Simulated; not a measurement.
# Cl6Br2, r2SCAN: a self-consistent calculation at fixed positions

Program: an electronic-structure code (development build), plane waves with its own PAW datasets. The cell is a known structure type with other elements put in, at an estimated volume. It was generated, and needn't be a real material.

## Input

Lengths are in Å, energies in eV and positions fractional. Keys for the starting density, mixing and convergence are left out.

```yaml
crystal:
  lattice:
    - [3.214248, 4.417701, 0.0]
    - [3.214248, -4.417701, 0.0]
    - [0.0, 0.0, -8.011732]
  atoms:
    - { symbol: Cl, position: [0.1177, 0.8823, 0.032] }
    - { symbol: Cl, position: [0.8823, 0.1177, 0.532] }
    - { symbol: Cl, position: [0.5642, 0.4358, 0.7832] }
    - { symbol: Cl, position: [0.4358, 0.5642, 0.2832] }
    - { symbol: Cl, position: [0.2412, 0.7588, 0.6948] }
    - { symbol: Cl, position: [0.7588, 0.2412, 0.1948] }
    - { symbol: Br, position: [0.3415, 0.6585, 0.928] }
    - { symbol: Br, position: [0.6585, 0.3415, 0.428] }
kpoints:
  mp_grid: { grid: [4, 4, 3], shift: [0.5, 0.5, 0.0] }
magnetization:
  spin_polarized: false
scf:
  occupations: { method: fermi_dirac }
  lower_state_search: "off"
hamiltonian:
  pseudopotentials: { kind: paw }
  xc: r2scan
basis:
  ecutwfc: 500
```

## Result

- Free energy: -12085.1128 eV per cell, -1510.6391 eV per atom (its zero depends on the PAW datasets)
- Energy extrapolated to zero smearing: -12085.1128 eV per cell
- Valence electrons: 56
- k-points at the start of the run: 12
- Spin: not polarised

Electrons near each atom are the smooth valence density's integral over a sphere (radii in Å: Cl 1.28, Br 1.40). The spheres may overlap, only waves up to 11 Å⁻¹ are summed, and the values aren't ionic charges.

| Atom | Electrons |
|---|---|
| Cl 1 | 6.27 |
| Cl 2 | 6.27 |
| Cl 3 | 6.22 |
| Cl 4 | 6.22 |
| Cl 5 | 6.27 |
| Cl 6 | 6.27 |
| Br 7 | 6.42 |
| Br 8 | 6.42 |

Long-wave Fourier components of the smooth valence density, as its integral over the cell times exp(-iG·r), in electrons:

| h k l | d, Å | Re | Im |
|---|---|---|---|
| 0 1 0 | 5.198 | -6.79 | 0.00 |
| 1 0 0 | 5.198 | -6.79 | 0.00 |
| 1 -1 0 | 4.418 | -5.42 | 0.00 |
| 0 1 1 | 4.361 | -7.19 | 8.93 |
| 0 1 -1 | 4.361 | 7.19 | 8.93 |
| 1 0 1 | 4.361 | 7.19 | -8.93 |
| 1 0 -1 | 4.361 | -7.19 | -8.93 |
| 0 0 2 | 4.006 | -2.46 | 0.45 |
| 1 -1 1 | 3.869 | 2.60 | -4.03 |
| 1 -1 -1 | 3.869 | -2.60 | -4.03 |
| 1 1 0 | 3.214 | 28.0 | 0.00 |
| 0 1 2 | 3.173 | 9.02 | -7.59 |
| 0 1 -2 | 3.173 | 9.02 | 7.59 |
| 1 0 2 | 3.173 | 9.02 | -7.59 |

This state isn't known to be the ground state.
